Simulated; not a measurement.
# Se12Ti3Zr3, r2SCAN: a self-consistent calculation at fixed positions

Program: an electronic-structure code (development build), plane waves with its own PAW datasets. The cell is a slab in vacuum. It was generated, and needn't be a real material.

## Input

Lengths are in Å, energies in eV and positions fractional. Keys for the starting density, mixing and convergence are left out.

```yaml
crystal:
  lattice:
    - [13.03588, 0.0, 0.0]
    - [-0.008167, -6.11472, 0.0]
    - [0.0, 0.0, 12.372937]
  atoms:
    - { symbol: Se, position: [0.577966, 0.245748, 0.130619] }
    - { symbol: Se, position: [0.115177, 0.239236, 0.271664] }
    - { symbol: Se, position: [0.655631, 0.232651, 0.41779] }
    - { symbol: Se, position: [0.88471, 0.746005, 0.03426] }
    - { symbol: Se, position: [0.421331, 0.737858, 0.177632] }
    - { symbol: Se, position: [0.962612, 0.750106, 0.321145] }
    - { symbol: Ti, position: [0.731351, 0.997731, 0.085819] }
    - { symbol: Ti, position: [0.268814, 0.999923, 0.226273] }
    - { symbol: Ti, position: [0.807667, 0.996376, 0.364873] }
    - { symbol: Se, position: [0.303648, 0.247067, 0.062625] }
    - { symbol: Se, position: [0.84866, 0.242071, 0.199658] }
    - { symbol: Se, position: [0.386158, 0.238392, 0.346719] }
    - { symbol: Se, position: [0.15648, 0.744554, 0.103944] }
    - { symbol: Se, position: [0.689102, 0.752699, 0.24747] }
    - { symbol: Se, position: [0.226828, 0.734228, 0.395208] }
    - { symbol: Zr, position: [0.461496, 0.001314, 0.012704] }
    - { symbol: Zr, position: [0.000904, 0.982076, 0.155422] }
    - { symbol: Zr, position: [0.536006, 0.994068, 0.297589] }
kpoints:
  mp_grid: { grid: [2, 3, 1], shift: [0.5, 0.5, 0.0] }
magnetization:
  spin_polarized: false
scf:
  occupations: { method: fermi_dirac }
  lower_state_search: "off"
hamiltonian:
  pseudopotentials: { kind: paw }
  xc: r2scan
basis:
  ecutwfc: 500
```

## Result

- Free energy: -85847.7341 eV per cell, -4769.3186 eV per atom (its zero depends on the PAW datasets)
- Energy extrapolated to zero smearing: -85847.4923 eV per cell
- Valence electrons: 264
- k-points at the start of the run: 3
- Spin: not polarised

Electrons near each atom are the smooth valence density's integral over a sphere (radii in Å: Se 1.40, Ti 1.40, Zr 1.40). The spheres may overlap, only waves up to 11 Å⁻¹ are summed, and the values aren't ionic charges.

| Atom | Electrons |
|---|---|
| Se 1 | 15.16 |
| Se 2 | 14.98 |
| Se 3 | 15.05 |
| Se 4 | 15.02 |
| Se 5 | 15.11 |
| Se 6 | 15.02 |
| Ti 7 | 10.68 |
| Ti 8 | 10.77 |
| Ti 9 | 10.64 |
| Se 10 | 14.97 |
| Se 11 | 15.11 |
| Se 12 | 15.03 |
| Se 13 | 15.02 |
| Se 14 | 15.15 |
| Se 15 | 14.69 |
| Zr 16 | 9.93 |
| Zr 17 | 10.09 |
| Zr 18 | 10.06 |

Long-wave Fourier components of the smooth valence density, as its integral over the cell times exp(-iG·r), in electrons:

| h k l | d, Å | Re | Im |
|---|---|---|---|
| 1 0 0 | 13.036 | -9.55 | 0.59 |
| 0 0 1 | 12.373 | 39.1 | -182 |
| 1 0 1 | 8.974 | 0.33 | -1.17 |
| 1 0 -1 | 8.974 | -0.03 | -5.75 |
| 2 0 0 | 6.518 | -17.8 | 9.61 |
| 0 0 2 | 6.186 | -34.4 | -17.4 |
| 0 1 0 | 6.115 | 61.3 | 1.72 |
| 2 0 1 | 5.767 | 9.25 | 27.1 |
| 2 0 -1 | 5.767 | 8.63 | 9.39 |
| 1 0 2 | 5.589 | -9.28 | -0.62 |
| 1 0 -2 | 5.589 | -6.76 | -2.06 |
| 1 -1 0 | 5.539 | -12.3 | -23.1 |
| 1 1 0 | 5.533 | -4.46 | 46.5 |
| 0 1 1 | 5.482 | 13.2 | -31.5 |

This state isn't known to be the ground state.
